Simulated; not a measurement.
# Ga17N18, r2SCAN: a self-consistent calculation at fixed positions

Program: an electronic-structure code (development build), plane waves with its own PAW datasets. The cell is a crystal's, with a point defect. It was generated, and needn't be a real material.

## Input

Lengths are in Å, energies in eV and positions fractional. Keys for the starting density, mixing and convergence are left out.

```yaml
crystal:
  lattice:
    - [9.63979376, 0.0, 0.0]
    - [-4.81989688, 8.34830628, 0.0]
    - [0.0, 0.0, 5.18942231]
  atoms:
    - { symbol: Ga, position: [0.111111111, 0.222222222, 0.0] }
    - { symbol: Ga, position: [0.111111111, 0.555555556, 0.0] }
    - { symbol: Ga, position: [0.444444444, 0.888888889, 0.0] }
    - { symbol: Ga, position: [0.444444444, 0.222222222, 0.0] }
    - { symbol: Ga, position: [0.444444444, 0.555555556, 0.0] }
    - { symbol: Ga, position: [0.777777778, 0.888888889, 0.0] }
    - { symbol: Ga, position: [0.777777778, 0.222222222, 0.0] }
    - { symbol: Ga, position: [0.777777778, 0.555555556, 0.0] }
    - { symbol: Ga, position: [0.222222222, 0.777777778, 0.5] }
    - { symbol: Ga, position: [0.222222222, 0.111111111, 0.5] }
    - { symbol: Ga, position: [0.222222222, 0.444444444, 0.5] }
    - { symbol: Ga, position: [0.555555556, 0.777777778, 0.5] }
    - { symbol: Ga, position: [0.555555556, 0.111111111, 0.5] }
    - { symbol: Ga, position: [0.555555556, 0.444444444, 0.5] }
    - { symbol: Ga, position: [0.888888889, 0.777777778, 0.5] }
    - { symbol: Ga, position: [0.888888889, 0.111111111, 0.5] }
    - { symbol: Ga, position: [0.888888889, 0.444444444, 0.5] }
    - { symbol: "N", position: [0.111111111, 0.888888889, 0.379], spin: 0.5 }
    - { symbol: "N", position: [0.111111111, 0.222222222, 0.379] }
    - { symbol: "N", position: [0.111111111, 0.555555556, 0.379] }
    - { symbol: "N", position: [0.444444444, 0.888888889, 0.379] }
    - { symbol: "N", position: [0.444444444, 0.222222222, 0.379] }
    - { symbol: "N", position: [0.444444444, 0.555555556, 0.379] }
    - { symbol: "N", position: [0.777777778, 0.888888889, 0.379] }
    - { symbol: "N", position: [0.777777778, 0.222222222, 0.379] }
    - { symbol: "N", position: [0.777777778, 0.555555556, 0.379] }
    - { symbol: "N", position: [0.222222222, 0.777777778, 0.879], spin: 0.5 }
    - { symbol: "N", position: [0.222222222, 0.111111111, 0.879], spin: 0.5 }
    - { symbol: "N", position: [0.222222222, 0.444444444, 0.879] }
    - { symbol: "N", position: [0.555555556, 0.777777778, 0.879] }
    - { symbol: "N", position: [0.555555556, 0.111111111, 0.879] }
    - { symbol: "N", position: [0.555555556, 0.444444444, 0.879] }
    - { symbol: "N", position: [0.888888889, 0.777777778, 0.879], spin: 0.5 }
    - { symbol: "N", position: [0.888888889, 0.111111111, 0.879] }
    - { symbol: "N", position: [0.888888889, 0.444444444, 0.879] }
kpoints:
  mp_grid: { grid: [2, 2, 4], shift: [0.0, 0.0, 0.5] }
magnetization:
  spin_polarized: true
scf:
  occupations: { method: fermi_dirac }
hamiltonian:
  pseudopotentials: { kind: paw }
  xc: r2scan
basis:
  ecutwfc: 500
total_charge: -1
```

## Result

- Free energy: -71367.4714 eV per cell, -2039.0706 eV per atom (its zero depends on the PAW datasets)
- Energy extrapolated to zero smearing: -71367.4368 eV per cell
- Valence electrons: 312
- k-points at the start of the run: 4
- Spin: collinear

Electrons near each atom are the smooth valence density's integral over a sphere (radii in Å: Ga 1.40, N 1.02). The spheres may overlap, only waves up to 11 Å⁻¹ are summed, and the values aren't ionic charges. The spin moments are the program's own, from other spheres that don't overlap.

| Atom | Electrons | Spin moment, μB |
|---|---|---|
| Ga 1 | 12.90 | 0.00 |
| Ga 2 | 12.89 | 0.00 |
| Ga 3 | 12.89 | 0.00 |
| Ga 4 | 12.90 | 0.00 |
| Ga 5 | 12.89 | 0.00 |
| Ga 6 | 12.90 | 0.00 |
| Ga 7 | 12.91 | 0.00 |
| Ga 8 | 12.90 | 0.00 |
| Ga 9 | 12.88 | 0.00 |
| Ga 10 | 12.88 | 0.00 |
| Ga 11 | 12.92 | 0.00 |
| Ga 12 | 12.92 | 0.00 |
| Ga 13 | 12.91 | 0.00 |
| Ga 14 | 12.92 | 0.00 |
| Ga 15 | 12.88 | 0.00 |
| Ga 16 | 12.91 | 0.00 |
| Ga 17 | 12.91 | 0.00 |
| N 18 | 4.77 | 0.59 |
| N 19 | 5.03 | 0.00 |
| N 20 | 5.03 | 0.00 |
| N 21 | 5.03 | 0.00 |
| N 22 | 5.03 | 0.00 |
| N 23 | 5.03 | 0.00 |
| N 24 | 5.03 | 0.00 |
| N 25 | 5.03 | 0.00 |
| N 26 | 5.03 | 0.00 |
| N 27 | 4.83 | 0.31 |
| N 28 | 4.83 | 0.31 |
| N 29 | 5.03 | 0.04 |
| N 30 | 5.03 | 0.04 |
| N 31 | 5.03 | 0.00 |
| N 32 | 5.03 | 0.04 |
| N 33 | 4.83 | 0.31 |
| N 34 | 5.03 | 0.00 |
| N 35 | 5.03 | 0.00 |

Long-wave Fourier components of the smooth valence density, as its integral over the cell times exp(-iG·r), in electrons:

| h k l | d, Å | Re | Im |
|---|---|---|---|
| 1 0 0 | 8.348 | -9.24 | 7.75 |
| 1 -1 0 | 8.348 | -2.09 | 11.9 |
| 0 1 0 | 8.348 | -9.24 | -7.75 |
| 0 0 1 | 5.189 | -10.9 | 0.12 |
| 2 -1 0 | 4.820 | 5.45 | 9.44 |
| 1 1 0 | 4.820 | -10.9 | 0.00 |
| 1 -2 0 | 4.820 | 5.45 | 9.44 |
| 0 1 1 | 4.407 | -8.05 | -6.68 |
| 0 1 -1 | 4.407 | -7.96 | -6.76 |
| 1 0 1 | 4.407 | -7.96 | 6.76 |
| 1 0 -1 | 4.407 | -8.05 | 6.68 |
| 1 -1 1 | 4.407 | -1.76 | 10.3 |
| 1 -1 -1 | 4.407 | -1.87 | 10.3 |
| 2 0 0 | 4.174 | -1.86 | 10.2 |

This state isn't known to be the ground state.
